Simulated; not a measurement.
# Cd24Zr8, a composed functional: a self-consistent calculation at fixed positions

Program: an electronic-structure code (development build), plane waves with its own PAW datasets. The cell is a crystal's, with a point defect. It was generated, and needn't be a real material.

## Input

Lengths are in Å, energies in eV and positions fractional. Keys for the starting density, mixing and convergence are left out.

```yaml
crystal:
  lattice:
    - [8.863966, 0.00896, -0.130267]
    - [0.00896, 9.008102, 0.156128]
    - [4.304906, 0.156786, 8.535319]
  atoms:
    - { symbol: Cd, position: [0.372475, 0.269971, 0.22379] }
    - { symbol: Zr, position: [0.112004, 0.243405, 0.75506] }
    - { symbol: Cd, position: [0.42165, 0.724973, 0.225573] }
    - { symbol: Cd, position: [0.126631, 0.765937, 0.765304] }
    - { symbol: Cd, position: [0.912298, 0.285528, 0.207064] }
    - { symbol: Cd, position: [0.606081, 0.247951, 0.781248] }
    - { symbol: Cd, position: [0.85644, 0.719898, 0.251276] }
    - { symbol: Cd, position: [0.690601, 0.713484, 0.724339] }
    - { symbol: Cd, position: [0.129965, 0.009858, 0.245811] }
    - { symbol: Cd, position: [0.103679, 0.53477, 0.237287] }
    - { symbol: Cd, position: [0.64077, 0.992654, 0.281711] }
    - { symbol: Cd, position: [0.376607, 0.985052, 0.758479] }
    - { symbol: Cd, position: [0.584402, 0.533817, 0.260022] }
    - { symbol: Cd, position: [0.367512, 0.495809, 0.770121] }
    - { symbol: Cd, position: [0.902295, 0.975632, 0.766857] }
    - { symbol: Cd, position: [0.832772, 0.517183, 0.771319] }
    - { symbol: Cd, position: [0.226146, 0.274209, 0.020408] }
    - { symbol: Cd, position: [0.005638, 0.240969, 0.507163] }
    - { symbol: Cd, position: [0.258831, 0.736896, 0.971476] }
    - { symbol: Cd, position: [0.015136, 0.760785, 0.500541] }
    - { symbol: Cd, position: [0.700031, 0.301597, 0.997018] }
    - { symbol: Cd, position: [0.532636, 0.266553, 0.481013] }
    - { symbol: Cd, position: [0.741952, 0.76179, 0.007744] }
    - { symbol: Cd, position: [0.575442, 0.765913, 0.457701] }
    - { symbol: Zr, position: [0.003985, 0.02204, 6.0e-06] }
    - { symbol: Zr, position: [0.037375, 0.520734, 0.978775] }
    - { symbol: Zr, position: [0.498216, 0.007695, 0.994477] }
    - { symbol: Cd, position: [0.250808, 0.013282, 0.463974] }
    - { symbol: Zr, position: [0.487882, 0.517522, 0.043602] }
    - { symbol: Zr, position: [0.225874, 0.502464, 0.52623] }
    - { symbol: Zr, position: [0.75974, 0.022962, 0.48946] }
    - { symbol: Zr, position: [0.733829, 0.546805, 0.512667] }
kpoints:
  mp_grid: { grid: [3, 2, 2], shift: [0.5, 0.5, 0.5] }
magnetization:
  spin_polarized: false
scf:
  occupations: { method: gaussian, width: 0.0105 }
  lower_state_search: "off"
hamiltonian:
  pseudopotentials: { kind: paw }
  xc: { exchange: { b88: 0.66, rpbe: 0.34 }, correlation: lyp }
basis:
  ecutwfc: 420
```

## Result

- Free energy: -231933.4052 eV per cell, -7247.9189 eV per atom (its zero depends on the PAW datasets)
- Energy extrapolated to zero smearing: -231933.4042 eV per cell
- Valence electrons: 576
- k-points at the start of the run: 6
- Spin: not polarised

Electrons near each atom are the smooth valence density's integral over a sphere (radii in Å: Cd 1.40, Zr 1.40). The spheres may overlap, only waves up to 11 Å⁻¹ are summed, and the values aren't ionic charges.

| Atom | Electrons |
|---|---|
| Cd 1 | 18.94 |
| Zr 2 | 10.06 |
| Cd 3 | 19.16 |
| Cd 4 | 18.94 |
| Cd 5 | 18.91 |
| Cd 6 | 18.90 |
| Cd 7 | 19.09 |
| Cd 8 | 19.22 |
| Cd 9 | 18.88 |
| Cd 10 | 18.95 |
| Cd 11 | 18.99 |
| Cd 12 | 18.83 |
| Cd 13 | 19.19 |
| Cd 14 | 18.94 |
| Cd 15 | 18.93 |
| Cd 16 | 19.11 |
| Cd 17 | 19.01 |
| Cd 18 | 18.85 |
| Cd 19 | 18.97 |
| Cd 20 | 18.87 |
| Cd 21 | 19.02 |
| Cd 22 | 18.78 |
| Cd 23 | 18.96 |
| Cd 24 | 19.17 |
| Zr 25 | 10.04 |
| Zr 26 | 10.17 |
| Zr 27 | 9.93 |
| Cd 28 | 18.76 |
| Zr 29 | 10.36 |
| Zr 30 | 9.91 |
| Zr 31 | 9.99 |
| Zr 32 | 10.24 |

Long-wave Fourier components of the smooth valence density, as its integral over the cell times exp(-iG·r), in electrons:

| h k l | d, Å | Re | Im |
|---|---|---|---|
| 0 1 0 | 9.004 | -12.7 | 23.4 |
| 0 0 1 | 8.594 | 11.2 | -16.9 |
| 1 0 0 | 7.972 | -5.71 | 7.50 |
| 1 0 1 | 7.783 | -10.1 | -1.33 |
| 0 1 1 | 6.329 | -31.3 | -3.35 |
| 0 1 -1 | 6.111 | -17.5 | -12.2 |
| 1 -1 0 | 6.010 | 30.9 | -21.1 |
| 1 1 1 | 5.942 | -6.18 | 28.1 |
| 1 1 0 | 5.928 | -5.97 | -6.11 |
| 1 -1 1 | 5.835 | 18.9 | -5.70 |
| 1 0 -1 | 4.877 | 1.91 | -20.6 |
| 1 0 2 | 4.748 | -0.47 | -22.1 |
| 0 2 0 | 4.502 | -43.9 | -9.81 |
| 2 0 1 | 4.431 | -56.1 | -9.73 |

This state isn't known to be the ground state.
